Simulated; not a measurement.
# Al4Ag4, r2SCAN: a self-consistent calculation at fixed positions

Program: an electronic-structure code (development build), plane waves with its own PAW datasets. The cell is strained, with displaced atoms. It was generated, and needn't be a real material.

## Input

Lengths are in Å, energies in eV and positions fractional. Keys for the starting density, mixing and convergence are left out.

```yaml
crystal:
  lattice:
    - [4.485164, 2.750414, 0.053689]
    - [-1.39154, 2.571122, 0.023706]
    - [-1.398147, 0.935667, 8.676804]
  atoms:
    - { symbol: Al, position: [0.168771, 0.327403, 0.157263] }
    - { symbol: Al, position: [0.70988, 0.991498, 0.084795] }
    - { symbol: Al, position: [0.393658, 0.973506, 0.857958] }
    - { symbol: Al, position: [0.845661, 0.6193, 0.870274] }
    - { symbol: Ag, position: [0.401381, 0.611324, 0.667357] }
    - { symbol: Ag, position: [0.943862, 0.164565, 0.616721] }
    - { symbol: Ag, position: [0.987782, 0.906873, 0.353546] }
    - { symbol: Ag, position: [0.538285, 0.275738, 0.378019] }
kpoints:
  mp_grid: { grid: [4, 6, 2], shift: [0.5, 0.5, 0.0] }
magnetization:
  spin_polarized: false
scf:
  occupations: { method: gaussian, width: 0.2118 }
  lower_state_search: "off"
hamiltonian:
  pseudopotentials: { kind: paw }
  xc: r2scan
basis:
  ecutwfc: 500
```

## Result

- Free energy: -32574.3937 eV per cell, -4071.7992 eV per atom (its zero depends on the PAW datasets)
- Energy extrapolated to zero smearing: -32574.3575 eV per cell
- Valence electrons: 88
- k-points at the start of the run: 24
- Spin: not polarised

Electrons near each atom are the smooth valence density's integral over a sphere (radii in Å: Al 1.40, Ag 1.40). The spheres may overlap, only waves up to 11 Å⁻¹ are summed, and the values aren't ionic charges.

| Atom | Electrons |
|---|---|
| Al 1 | 2.26 |
| Al 2 | 2.24 |
| Al 3 | 2.73 |
| Al 4 | 2.27 |
| Ag 5 | 18.44 |
| Ag 6 | 18.22 |
| Ag 7 | 18.39 |
| Ag 8 | 18.13 |

Long-wave Fourier components of the smooth valence density, as its integral over the cell times exp(-iG·r), in electrons:

| h k l | d, Å | Re | Im |
|---|---|---|---|
| 0 0 1 | 8.672 | -39.4 | 1.28 |
| 1 0 0 | 5.237 | 2.49 | 1.90 |
| 1 0 -1 | 4.651 | -10.6 | 1.79 |
| 0 0 2 | 4.336 | -9.99 | 1.98 |
| 1 0 1 | 4.331 | 4.04 | -5.84 |
| 1 0 -2 | 3.480 | 9.43 | 9.16 |
| 1 0 2 | 3.215 | -3.68 | 1.28 |
| 0 0 3 | 2.891 | 38.1 | -4.01 |
| 0 1 1 | 2.886 | -7.88 | -2.01 |
| 0 1 0 | 2.871 | 5.53 | -8.00 |
| 0 1 2 | 2.622 | 3.93 | 2.17 |
| 1 0 -3 | 2.621 | 1.11 | -14.3 |
| 2 0 0 | 2.618 | 33.2 | 14.6 |
| 1 1 0 | 2.593 | 32.5 | 9.19 |

This state isn't known to be the ground state.
